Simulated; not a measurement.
# NbCrF6, PBE +U: a self-consistent calculation at fixed positions

Program: an electronic-structure code (development build), plane waves with its own PAW datasets. The cell matches entry 4030623 of the Crystallography Open Database, at 1.025 times its volume per atom.

## Input

Lengths are in Å, energies in eV and positions fractional. Keys for the starting density, mixing and convergence are left out.

```yaml
crystal:
  lattice:
    - [-2.79327587, 2.79327587, 4.26186075]
    - [2.79327587, -2.79327587, 4.26186075]
    - [2.79327587, 2.79327587, -4.26186075]
  atoms:
    - { symbol: Nb, position: [0.0, 0.0, 0.0] }
    - { symbol: Cr, position: [0.5, 0.5, 0.0] }
    - { symbol: F, position: [0.244, 0.244, 0.488] }
    - { symbol: F, position: [0.244, 0.756, 0.0] }
    - { symbol: F, position: [0.756, 0.756, 0.512] }
    - { symbol: F, position: [0.756, 0.244, 0.0] }
    - { symbol: F, position: [0.216, 0.216, 0.0] }
    - { symbol: F, position: [0.784, 0.784, 0.0] }
kpoints:
  mp_grid: { grid: [4, 4, 5], shift: [0.0, 0.0, 0.5] }
magnetization:
  spin_polarized: true
scf:
  occupations: { method: gaussian, width: 0.0122 }
hamiltonian:
  pseudopotentials: { kind: paw }
  xc: pbe
  hubbard:
    projectors: atomic
    sites:
      - { species: Cr, l: d, u_eff: 5.61 }
      - { species: Nb, l: d, u_eff: 2.3 }
basis:
  ecutwfc: 420
```

## Result

- Free energy: -12779.7358 eV per cell, -1597.4670 eV per atom (its zero depends on the PAW datasets)
- Energy extrapolated to zero smearing: -12779.7358 eV per cell
- Valence electrons: 69
- k-points at the start of the run: 27
- Spin: collinear
- Total spin moment of the cell: about 3.0 μB

Electrons near each atom are the smooth valence density's integral over a sphere (radii in Å: Nb 1.40, Cr 1.40, F 0.96). The spheres may overlap, only waves up to 11 Å⁻¹ are summed, and the values aren't ionic charges. The spin moments are the program's own, from other spheres that don't overlap.

| Atom | Electrons | Spin moment, μB |
|---|---|---|
| Nb 1 | 12.63 | -0.41 |
| Cr 2 | 13.11 | 3.16 |
| F 3 | 6.80 | -0.04 |
| F 4 | 6.80 | -0.04 |
| F 5 | 6.80 | -0.04 |
| F 6 | 6.80 | -0.04 |
| F 7 | 6.79 | 0.02 |
| F 8 | 6.79 | 0.02 |

Long-wave Fourier components of the smooth valence density, as its integral over the cell times exp(-iG·r), in electrons:

| h k l | d, Å | Re | Im |
|---|---|---|---|
| 0 1 -1 | 4.672 | 1.65 | 0.00 |
| 0 1 0 | 4.672 | 1.65 | 0.00 |
| 1 0 0 | 4.672 | 1.65 | 0.00 |
| 1 0 -1 | 4.672 | 1.65 | 0.00 |
| 1 1 -1 | 4.262 | 33.5 | 0.00 |
| 0 0 1 | 3.950 | 31.3 | 0.00 |
| 1 -1 0 | 3.950 | 31.3 | 0.00 |
| 0 2 -1 | 2.897 | 5.76 | 0.00 |
| 1 1 0 | 2.897 | 5.76 | 0.00 |
| 1 1 -2 | 2.897 | 5.76 | 0.00 |
| 2 0 -1 | 2.897 | 5.76 | 0.00 |
| 1 -1 1 | 2.793 | 4.57 | 0.00 |
| 1 -1 -1 | 2.793 | 4.57 | 0.00 |
| 1 2 -2 | 2.533 | -7.86 | 0.00 |

This state isn't known to be the ground state.
